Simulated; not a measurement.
# CuGaFe2, PBE: a self-consistent calculation at fixed positions

Program: an electronic-structure code (development build), plane waves with its own PAW datasets. The cell is a known structure type with other elements put in, at an estimated volume. It was generated, and needn't be a real material.

## Input

Lengths are in Å, energies in eV and positions fractional. Keys for the starting density, mixing and convergence are left out.

```yaml
crystal:
  lattice:
    - [0.0, 2.90961501, 2.90961501]
    - [2.90961501, 0.0, 2.90961501]
    - [2.90961501, 2.90961501, 0.0]
  atoms:
    - { symbol: Cu, position: [0.5, 0.5, 0.5], spin: 1, spin_axis: [1.0, 0.0, 0.0] }
    - { symbol: Ga, position: [0.0, 0.0, 0.0] }
    - { symbol: Fe, position: [0.25, 0.25, 0.25], spin: 4, spin_axis: [1.0, 0.0, 0.0] }
    - { symbol: Fe, position: [0.75, 0.75, 0.75], spin: 4, spin_axis: [1.0, 0.0, 0.0] }
kpoints:
  mp_grid: { grid: [5, 5, 5], shift: [0.0, 0.0, 0.0] }
magnetization:
  noncollinear: true
  spin_orbit: false
  spin_spiral: { q: [0.0, 0.0, 0.0] }
scf:
  occupations: { method: methfessel_paxton, width: 0.0297 }
hamiltonian:
  pseudopotentials: { kind: paw }
  xc: pbe
basis:
  ecutwfc: 420
```

## Result

- Free energy: -19368.9047 eV per cell, -4842.2262 eV per atom (its zero depends on the PAW datasets)
- Energy extrapolated to zero smearing: -19368.9050 eV per cell
- Valence electrons: 64
- k-points at the start of the run: 10
- Spin: spinor wavefunctions

Electrons near each atom are the smooth valence density's integral over a sphere (radii in Å: Cu 1.40, Ga 1.40, Fe 1.40). The spheres may overlap, only waves up to 11 Å⁻¹ are summed, and the values aren't ionic charges. The spin moments are the program's own, under a smooth weight round each atom that overlaps its neighbours', so an atom can show some of a neighbour's spin and they needn't add up to the total. Each is in the spiral's frame at its atom.

| Atom | Electrons | Spin moment (x, y, z), μB |
|---|---|---|
| Cu 1 | 18.72 | 0.16, 0.00, 0.00 |
| Ga 2 | 12.31 | -0.03, 0.00, 0.00 |
| Fe 3 | 15.67 | 2.16, 0.00, 0.00 |
| Fe 4 | 15.67 | 2.16, 0.00, 0.00 |

Long-wave Fourier components of the smooth valence density, as the integral over the cell of the density times exp(-iG·r), in electrons:

| h k l | d, Å | Re | Im |
|---|---|---|---|
| 0 0 1 | 3.360 | -5.63 | 0.00 |
| 0 1 0 | 3.360 | -5.63 | 0.00 |
| 1 0 0 | 3.360 | -5.63 | 0.00 |
| 1 1 1 | 3.360 | -5.63 | 0.00 |
| 0 1 1 | 2.910 | 0.83 | 0.00 |
| 1 0 1 | 2.910 | 0.83 | 0.00 |
| 1 1 0 | 2.910 | 0.83 | 0.00 |
| 0 1 -1 | 2.057 | 35.8 | 0.00 |
| 1 0 -1 | 2.057 | 35.8 | 0.00 |
| 1 1 2 | 2.057 | 35.8 | 0.00 |
| 1 2 1 | 2.057 | 35.8 | 0.00 |
| 1 -1 0 | 2.057 | 35.8 | 0.00 |
| 2 1 1 | 2.057 | 35.8 | 0.00 |
| 0 1 2 | 1.755 | -3.92 | 0.00 |

This state isn't known to be the ground state.
